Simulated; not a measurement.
# Be3O3, r2SCAN: a self-consistent calculation at fixed positions

Program: an electronic-structure code (development build), plane waves with its own PAW datasets. The cell is a slab in vacuum. It was generated, and needn't be a real material.

## Input

Lengths are in Å, energies in eV and positions fractional. Keys for the starting density, mixing and convergence are left out.

```yaml
crystal:
  lattice:
    - [2.851905, 0.0, 0.0]
    - [1.453888, -2.397968, 0.0]
    - [0.0, 0.0, 22.41883778]
  atoms:
    - { symbol: Be, position: [0.202299, 0.008607, 0.37914544] }
    - { symbol: Be, position: [0.531629, 0.344136, 0.47160662] }
    - { symbol: Be, position: [0.916805, 0.673487, 0.5757604] }
    - { symbol: O, position: [0.783988, 0.717369, 0.42870878] }
    - { symbol: O, position: [0.267097, 0.958079, 0.52143987] }
    - { symbol: O, position: [0.663184, 0.258681, 0.62085457] }
kpoints:
  mp_grid: { grid: [7, 7, 1], shift: [0.0, 0.5, 0.0] }
magnetization:
  spin_polarized: false
scf:
  occupations: { method: fermi_dirac }
  lower_state_search: "off"
hamiltonian:
  pseudopotentials: { kind: paw }
  xc: r2scan
efield:
  axis: 3
  dipole_correction: true
basis:
  ecutwfc: 500
```

## Result

- Free energy: -1985.3520 eV per cell, -330.8920 eV per atom (its zero depends on the PAW datasets)
- Energy extrapolated to zero smearing: -1985.2984 eV per cell
- Valence electrons: 24
- k-points at the start of the run: 25
- Spin: not polarised

Electrons near each atom are the smooth valence density's integral over a sphere (radii in Å: Be 1.31, O 0.95). The spheres may overlap, only waves up to 11 Å⁻¹ are summed, and the values aren't ionic charges.

| Atom | Electrons |
|---|---|
| Be 1 | 1.76 |
| Be 2 | 2.63 |
| Be 3 | 2.32 |
| O 4 | 5.78 |
| O 5 | 5.74 |
| O 6 | 5.45 |

Long-wave Fourier components of the smooth valence density, as its integral over the cell times exp(-iG·r), in electrons:

| h k l | d, Å | Re | Im |
|---|---|---|---|
| 0 0 1 | 22.419 | -20.6 | 1.58 |
| 0 0 2 | 11.209 | 12.4 | -1.96 |
| 0 0 3 | 7.473 | -3.39 | 0.63 |
| 0 0 4 | 5.605 | -2.54 | 1.74 |
| 0 0 5 | 4.484 | 4.00 | -3.52 |
| 0 0 6 | 3.736 | -2.13 | 3.14 |
| 0 0 7 | 3.203 | -0.66 | -0.16 |
| 0 0 8 | 2.802 | 2.36 | -4.26 |
| 0 0 9 | 2.491 | -2.28 | 8.13 |
| 1 1 0 | 2.464 | 0.07 | -1.95 |
| 1 1 1 | 2.449 | -0.36 | 6.30 |
| 1 1 -1 | 2.449 | 1.26 | -1.55 |
| 1 0 0 | 2.439 | -1.60 | 3.19 |
| 1 0 1 | 2.424 | 0.95 | -3.63 |

This state isn't known to be the ground state.
